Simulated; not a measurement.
# PrO3Fe, PBE +U: a self-consistent calculation at fixed positions

Program: an electronic-structure code (development build), plane waves with its own PAW datasets. The cell is a known structure type with other elements put in, at an estimated volume. It was generated, and needn't be a real material.

## Input

Lengths are in Å, energies in eV and positions fractional. Keys for the starting density, mixing and convergence are left out.

```yaml
crystal:
  lattice:
    - [3.84159683, 0.0, 0.0]
    - [0.0, 3.84159683, 0.0]
    - [0.0, 0.0, 3.84159683]
  atoms:
    - { symbol: Pr, position: [0.0, 0.0, 0.0], spin: 2.0 }
    - { symbol: O, position: [0.5, 0.5, 0.0], spin: 0.0 }
    - { symbol: O, position: [0.0, 0.5, 0.5], spin: 0.0 }
    - { symbol: O, position: [0.5, 0.0, 0.5], spin: 0.0 }
    - { symbol: Fe, position: [0.5, 0.5, 0.5], spin: -4.0 }
kpoints:
  mp_grid: { grid: [5, 5, 5], shift: [0.5, 0.5, 0.5] }
magnetization:
  spin_polarized: true
scf:
  occupations: { method: fermi_dirac, width: 0.0121 }
hamiltonian:
  pseudopotentials: { kind: paw }
  xc: pbe
  hubbard:
    projectors: all-electron-ortho-atomic
    sites:
      - { species: Fe, l: d, u_eff: 2.65 }
      - { species: Pr, l: f, u_eff: 5.0 }
      - { species: O, l: p, u_eff: 4.66 }
basis:
  ecutwfc: 420
```

## Result

- Free energy: -13113.4839 eV per cell, -2622.6968 eV per atom (its zero depends on the PAW datasets)
- Energy extrapolated to zero smearing: -13113.4837 eV per cell
- Valence electrons: 47
- k-points at the start of the run: 63 (the crystal's symmetry wasn't imposed)
- Spin: collinear
- Total spin moment of the cell: about -2.8 μB

Electrons near each atom are the smooth valence density's integral over a sphere (radii in Å: Pr 1.40, O 0.95, Fe 1.40). The spheres may overlap, only waves up to 11 Å⁻¹ are summed, and the values aren't ionic charges. The spin moments are the program's own, from other spheres that don't overlap.

| Atom | Electrons | Spin moment, μB |
|---|---|---|
| Pr 1 | 10.13 | 1.96 |
| O 2 | 5.83 | -0.19 |
| O 3 | 5.83 | -0.19 |
| O 4 | 5.83 | -0.19 |
| Fe 5 | 16.69 | -3.83 |

Long-wave Fourier components of the smooth valence density, as the integral over the cell of the density times exp(-iG·r), in electrons:

| h k l | d, Å | Re | Im |
|---|---|---|---|
| 0 0 1 | 3.842 | -10.4 | 0.00 |
| 0 1 0 | 3.842 | -10.4 | 0.00 |
| 1 0 0 | 3.842 | -10.4 | 0.00 |
| 0 1 1 | 2.716 | 11.0 | 0.00 |
| 0 1 -1 | 2.716 | 11.0 | 0.00 |
| 1 0 1 | 2.716 | 11.0 | 0.00 |
| 1 0 -1 | 2.716 | 11.0 | 0.00 |
| 1 1 0 | 2.716 | 11.0 | 0.00 |
| 1 -1 0 | 2.716 | 11.0 | 0.00 |
| 1 1 1 | 2.218 | 4.67 | 0.00 |
| 1 1 -1 | 2.218 | 4.67 | 0.00 |
| 1 -1 1 | 2.218 | 4.67 | 0.00 |
| 1 -1 -1 | 2.218 | 4.73 | 0.00 |
| 0 0 2 | 1.921 | 18.8 | 0.00 |

This state isn't known to be the ground state. An open f shell has many self-consistent states, and a run often ends in a higher one.
